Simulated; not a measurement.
# Ba2Br2F2Sb, r2SCAN: a self-consistent calculation at fixed positions

Program: an electronic-structure code (development build), plane waves with its own PAW datasets. The cell is a crystal's, with a point defect. It was generated, and needn't be a real material.

## Input

Lengths are in Å, energies in eV and positions fractional. Keys for the starting density, mixing and convergence are left out.

```yaml
crystal:
  lattice:
    - [4.931211, -0.013514, 0.080892]
    - [-0.013514, 4.850905, 0.05403]
    - [0.133521, 0.089183, 7.919432]
  atoms:
    - { symbol: Ba, position: [0.252761, 0.25454, 0.19549] }
    - { symbol: Ba, position: [0.741899, 0.748091, 0.81081] }
    - { symbol: Br, position: [0.250018, 0.260423, 0.643449] }
    - { symbol: Br, position: [0.751889, 0.741801, 0.346661] }
    - { symbol: F, position: [0.752829, 0.239178, 0.995334] }
    - { symbol: F, position: [0.250115, 0.746834, 0.994032] }
    - { symbol: Sb, position: [0.302977, 0.824701, 0.462382] }
kpoints:
  mp_grid: { grid: [4, 4, 3], shift: [0.5, 0.5, 0.5] }
magnetization:
  spin_polarized: false
scf:
  occupations: { method: cold, width: 0.0254 }
  lower_state_search: "off"
hamiltonian:
  pseudopotentials: { kind: paw }
  xc: r2scan
basis:
  ecutwfc: 500
```

## Result

- Free energy: -25641.2966 eV per cell, -3663.0424 eV per atom (its zero depends on the PAW datasets)
- Energy extrapolated to zero smearing: -25641.2968 eV per cell
- Valence electrons: 63
- k-points at the start of the run: 24
- Spin: not polarised

Electrons near each atom are the smooth valence density's integral over a sphere (radii in Å: Ba 1.40, Br 1.40, F 0.96, Sb 1.40). The spheres may overlap, only waves up to 11 Å⁻¹ are summed, and the values aren't ionic charges.

| Atom | Electrons |
|---|---|
| Ba 1 | 7.38 |
| Ba 2 | 7.28 |
| Br 3 | 6.18 |
| Br 4 | 6.25 |
| F 5 | 6.69 |
| F 6 | 6.69 |
| Sb 7 | 13.43 |

Long-wave Fourier components of the smooth valence density, as its integral over the cell times exp(-iG·r), in electrons:

| h k l | d, Å | Re | Im |
|---|---|---|---|
| 0 0 1 | 7.915 | -1.16 | -3.10 |
| 1 0 0 | 4.929 | -4.19 | -11.7 |
| 0 1 0 | 4.850 | 4.89 | 10.7 |
| 1 0 1 | 4.248 | -1.94 | 11.4 |
| 0 1 1 | 4.177 | -5.02 | -10.5 |
| 1 0 -1 | 4.123 | 8.82 | 10.1 |
| 0 1 -1 | 4.094 | -3.66 | -8.00 |
| 0 0 2 | 3.957 | 11.9 | 5.87 |
| 1 -1 0 | 3.468 | -6.06 | -0.50 |
| 1 1 0 | 3.447 | 3.10 | -6.75 |
| 1 1 1 | 3.207 | 4.86 | 5.98 |
| 1 -1 1 | 3.185 | -4.38 | 3.51 |
| 1 -1 -1 | 3.168 | -2.67 | 0.30 |
| 1 0 2 | 3.137 | -9.12 | -9.13 |

This state isn't known to be the ground state.
